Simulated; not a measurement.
# LiIK2O2, a composed functional: a self-consistent calculation at fixed positions

Program: an electronic-structure code (development build), plane waves with its own PAW datasets. The cell is a crystal's, with a point defect. It was generated, and needn't be a real material.

## Input

Lengths are in Å, energies in eV and positions fractional. Keys for the starting density, mixing and convergence are left out.

```yaml
crystal:
  lattice:
    - [0.023325, 3.68557, -0.052791]
    - [6.523815, -1.801334, -0.052991]
    - [1.887551, 0.099371, -6.115362]
  atoms:
    - { symbol: Li, position: [0.341675, 0.712623, 0.85281] }
    - { symbol: I, position: [0.658367, 0.269549, 0.145988] }
    - { symbol: K, position: [0.147531, 0.262723, 0.640645] }
    - { symbol: K, position: [0.865789, 0.741072, 0.350813] }
    - { symbol: O, position: [0.743487, 0.486321, 0.759273] }
    - { symbol: O, position: [0.24891, 0.515553, 0.228855] }
kpoints:
  mp_grid: { grid: [5, 3, 3], shift: [0.5, 0.5, 0.0] }
magnetization:
  spin_polarized: false
scf:
  occupations: { method: fermi_dirac, width: 0.0432 }
  lower_state_search: "off"
hamiltonian:
  pseudopotentials: { kind: paw }
  xc: { exchange: rpbe, correlation: lda }
basis:
  ecutwfc: 420
```

## Result

- Free energy: -12068.8087 eV per cell, -2011.4681 eV per atom (its zero depends on the PAW datasets)
- Energy extrapolated to zero smearing: -12068.7907 eV per cell
- Valence electrons: 50
- k-points at the start of the run: 23
- Spin: not polarised

Electrons near each atom are the smooth valence density's integral over a sphere (radii in Å: Li 1.40, I 1.40, K 1.40, O 0.95). The spheres may overlap, only waves up to 11 Å⁻¹ are summed, and the values aren't ionic charges.

| Atom | Electrons |
|---|---|
| Li 1 | 2.34 |
| I 2 | 14.95 |
| K 3 | 7.90 |
| K 4 | 7.90 |
| O 5 | 5.51 |
| O 6 | 5.50 |

Long-wave Fourier components of the smooth valence density, as its integral over the cell times exp(-iG·r), in electrons:

| h k l | d, Å | Re | Im |
|---|---|---|---|
| 0 1 0 | 6.221 | -15.1 | -12.3 |
| 0 0 1 | 6.090 | 2.28 | -10.0 |
| 0 1 1 | 5.225 | -2.36 | -6.19 |
| 0 1 -1 | 3.808 | -1.09 | -6.08 |
| 1 0 0 | 3.536 | -0.14 | 7.63 |
| 1 -1 0 | 3.529 | -2.41 | -6.16 |
| 1 0 1 | 3.222 | -2.93 | 7.71 |
| 0 2 1 | 3.195 | -0.01 | 7.71 |
| 0 1 2 | 3.141 | -11.8 | 3.15 |
| 1 -1 -1 | 3.136 | -7.66 | -8.58 |
| 0 2 0 | 3.111 | -13.1 | 1.32 |
| 0 0 2 | 3.045 | -14.8 | -8.90 |
| 1 -1 1 | 2.978 | -12.6 | 2.80 |
| 1 0 -1 | 2.917 | -12.6 | 1.03 |

This state isn't known to be the ground state.
